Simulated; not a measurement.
# Ag3Ru3Tl3, r2SCAN: a self-consistent calculation at fixed positions

Program: an electronic-structure code (development build), plane waves with its own PAW datasets. The cell is a known structure type with other elements put in, then strained and with its atoms displaced. It was generated, and needn't be a real material.

## Input

Lengths are in Å, energies in eV and positions fractional. Keys for the starting density, mixing and convergence are left out.

```yaml
crystal:
  lattice:
    - [3.854746, 6.695847, 0.208813]
    - [-3.663874, 6.585647, -0.138509]
    - [0.168978, 0.019748, 3.708819]
  atoms:
    - { symbol: Ag, position: [0.588632, 0.412848, 0.509297] }
    - { symbol: Ag, position: [0.408012, 0.007383, 0.494282] }
    - { symbol: Ag, position: [0.987093, 0.577083, 0.568238] }
    - { symbol: Ru, position: [0.99236, 0.010476, 0.49454] }
    - { symbol: Tl, position: [0.239148, 0.753725, 0.012767] }
    - { symbol: Tl, position: [0.76317, 0.015612, 0.004932] }
    - { symbol: Tl, position: [0.994916, 0.241175, 0.994903] }
    - { symbol: Ru, position: [0.344732, 0.339473, 0.009702] }
    - { symbol: Ru, position: [0.682142, 0.664186, 0.004484] }
kpoints:
  mp_grid: { grid: [3, 3, 5], shift: [0.0, 0.5, 0.5] }
magnetization:
  spin_polarized: false
scf:
  occupations: { method: fermi_dirac }
  lower_state_search: "off"
hamiltonian:
  pseudopotentials: { kind: paw }
  xc: r2scan
basis:
  ecutwfc: 500
```

## Result

- Free energy: -74850.9843 eV per cell, -8316.7760 eV per atom (its zero depends on the PAW datasets)
- Energy extrapolated to zero smearing: -74850.8285 eV per cell
- Valence electrons: 144
- k-points at the start of the run: 23
- Spin: not polarised

Electrons near each atom are the smooth valence density's integral over a sphere (radii in Å: Ag 1.40, Ru 1.40, Tl 1.40). The spheres may overlap, only waves up to 11 Å⁻¹ are summed, and the values aren't ionic charges.

| Atom | Electrons |
|---|---|
| Ag 1 | 18.01 |
| Ag 2 | 17.96 |
| Ag 3 | 18.03 |
| Ru 4 | 15.53 |
| Tl 5 | 11.45 |
| Tl 6 | 11.51 |
| Tl 7 | 11.51 |
| Ru 8 | 14.80 |
| Ru 9 | 14.83 |

Long-wave Fourier components of the smooth valence density, as its integral over the cell times exp(-iG·r), in electrons:

| h k l | d, Å | Re | Im |
|---|---|---|---|
| 1 1 0 | 6.638 | 1.05 | -0.69 |
| 1 0 0 | 6.606 | 1.27 | 3.31 |
| 0 1 0 | 6.448 | -1.52 | -3.59 |
| 2 1 0 | 3.859 | 8.57 | 6.83 |
| 1 2 0 | 3.764 | 12.0 | -13.4 |
| 1 -1 0 | 3.746 | 8.48 | -13.4 |
| 0 0 1 | 3.697 | -5.50 | 4.24 |
| 1 0 1 | 3.349 | -3.33 | 5.54 |
| 2 2 0 | 3.319 | 22.2 | 5.62 |
| 0 1 -1 | 3.315 | -2.80 | 8.28 |
| 2 0 0 | 3.303 | 17.0 | 6.01 |
| 1 1 1 | 3.242 | -3.24 | -0.97 |
| 0 2 0 | 3.224 | 20.4 | -3.45 |
| 1 1 -1 | 3.218 | -0.06 | 7.96 |

This state isn't known to be the ground state.
